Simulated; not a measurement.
# Eu8Ti4, PBE: a self-consistent calculation at fixed positions

Program: an electronic-structure code (development build), plane waves with its own PAW datasets. The cell is a known structure type with other elements put in, at an estimated volume. It was generated, and needn't be a real material.

## Input

Lengths are in Å, energies in eV and positions fractional. Keys for the starting density, mixing and convergence are left out.

```yaml
crystal:
  lattice:
    - [3.75551349, -3.75551349, 8.94677673]
    - [7.51102697, 0.0, 0.0]
    - [3.75551349, 3.75551349, 2.98225891]
  atoms:
    - { symbol: Eu, position: [0.16955, 0.33045, 0.49135] }
    - { symbol: Eu, position: [0.66955, 0.83045, 0.99135] }
    - { symbol: Eu, position: [0.41955, 0.75865, 0.74135] }
    - { symbol: Eu, position: [0.91955, 0.25865, 0.24135] }
    - { symbol: Eu, position: [0.33045, 0.16955, 0.00865] }
    - { symbol: Eu, position: [0.83045, 0.66955, 0.50865] }
    - { symbol: Eu, position: [0.08045, 0.74135, 0.75865] }
    - { symbol: Eu, position: [0.58045, 0.24135, 0.25865] }
    - { symbol: Ti, position: [0.125, 0.875, 0.125] }
    - { symbol: Ti, position: [0.625, 0.375, 0.625] }
    - { symbol: Ti, position: [0.375, 0.625, 0.375] }
    - { symbol: Ti, position: [0.875, 0.125, 0.875] }
kpoints:
  mp_grid: { grid: [2, 3, 4], shift: [0.0, 0.5, 0.5] }
magnetization:
  spin_polarized: false
scf:
  occupations: { method: fermi_dirac }
hamiltonian:
  pseudopotentials: { kind: paw }
  xc: pbe
basis:
  ecutwfc: 420
```

## Result

- Free energy: -80074.9342 eV per cell, -6672.9112 eV per atom (its zero depends on the PAW datasets)
- Energy extrapolated to zero smearing: -80071.8144 eV per cell
- Valence electrons: 184
- k-points at the start of the run: 12
- Spin: not polarised

Electrons near each atom are the smooth valence density's integral over a sphere (radii in Å: Eu 1.40, Ti 1.40). The spheres may overlap, only waves up to 11 Å⁻¹ are summed, and the values aren't ionic charges.

| Atom | Electrons |
|---|---|
| Eu 1 | 14.81 |
| Eu 2 | 14.81 |
| Eu 3 | 14.81 |
| Eu 4 | 14.81 |
| Eu 5 | 14.81 |
| Eu 6 | 14.81 |
| Eu 7 | 14.81 |
| Eu 8 | 14.81 |
| Ti 9 | 10.79 |
| Ti 10 | 10.79 |
| Ti 11 | 10.79 |
| Ti 12 | 10.79 |

Long-wave Fourier components of the smooth valence density, as its integral over the cell times exp(-iG·r), in electrons:

| h k l | d, Å | Re | Im |
|---|---|---|---|
| 0 1 1 | 5.311 | 9.22 | 0.00 |
| 1 1 0 | 5.311 | 9.22 | 0.00 |
| 1 0 -1 | 3.756 | -6.04 | 0.00 |
| 1 2 1 | 3.756 | -6.04 | 0.00 |
| 3 0 1 | 2.982 | 47.7 | 0.00 |
| 1 1 2 | 2.927 | -57.2 | 0.00 |
| 0 1 -1 | 2.927 | 57.2 | 0.00 |
| 2 -1 -1 | 2.927 | -57.2 | 0.00 |
| 3 1 0 | 2.927 | 57.2 | 0.00 |
| 1 -2 -1 | 2.927 | 57.2 | 0.00 |
| 2 2 2 | 2.927 | 57.2 | 0.00 |
| 3 2 1 | 2.927 | -57.2 | 0.00 |
| 0 2 0 | 2.927 | -57.2 | 0.00 |
| 0 2 2 | 2.655 | 38.7 | 0.00 |

This state isn't known to be the ground state.
